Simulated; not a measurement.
# Zr, PBE: a self-consistent calculation at fixed positions

Program: an electronic-structure code (development build), plane waves with its own PAW datasets. The system is an isolated atom, molecule or cluster in a periodic box.

## Input

Lengths are in Å, energies in eV and positions fractional. Keys for the starting density, mixing and convergence are left out.

```yaml
crystal:
  lattice:
    - [11.317255, 0.0, 0.0]
    - [0.0, 11.518168, 0.0]
    - [0.0, 0.0, 11.422669]
  atoms:
    - { symbol: Zr, position: [0.5, 0.5, 0.5], spin: 2.0 }
kpoints:
  mp_grid: { grid: [1, 1, 1], shift: [0.0, 0.0, 0.0] }
magnetization:
  spin_polarized: true
scf:
  occupations: { method: fermi_dirac }
hamiltonian:
  pseudopotentials: { kind: paw }
  xc: pbe
basis:
  ecutwfc: 420
```

## Result

- Free energy: -4177.6694 eV per cell, -4177.6694 eV per atom (its zero depends on the PAW datasets)
- Energy extrapolated to zero smearing: -4177.5915 eV per cell
- Valence electrons: 12
- k-points at the start of the run: 1 (the crystal's symmetry wasn't imposed)
- Spin: collinear
- Total spin moment of the cell: about 3.6 μB

Electrons near each atom are the smooth valence density's integral over a sphere (radii in Å: Zr 1.40). The spheres may overlap, only waves up to 11 Å⁻¹ are summed, and the values aren't ionic charges. The spin moments are the program's own, from other spheres that don't overlap.

| Atom | Electrons | Spin moment, μB |
|---|---|---|
| Zr 1 | 9.93 | 3.58 |

Long-wave Fourier components of the smooth valence density, as its integral over the cell times exp(-iG·r), in electrons:

| h k l | d, Å | Re | Im |
|---|---|---|---|
| 0 1 0 | 11.518 | -11.3 | 0.00 |
| 0 0 1 | 11.423 | -11.2 | 0.00 |
| 1 0 0 | 11.317 | -11.2 | 0.00 |
| 0 1 1 | 8.111 | 10.6 | 0.00 |
| 0 1 -1 | 8.111 | 10.6 | 0.00 |
| 1 1 0 | 8.073 | 10.6 | 0.00 |
| 1 -1 0 | 8.073 | 10.6 | 0.00 |
| 1 0 1 | 8.040 | 10.6 | 0.00 |
| 1 0 -1 | 8.040 | 10.6 | 0.00 |
| 1 1 1 | 6.593 | -10.0 | 0.00 |
| 1 1 -1 | 6.593 | -9.98 | 0.00 |
| 1 -1 1 | 6.593 | -10.0 | 0.00 |
| 1 -1 -1 | 6.593 | -9.98 | 0.00 |
| 0 2 0 | 5.759 | 9.52 | 0.00 |

This state isn't known to be the ground state.
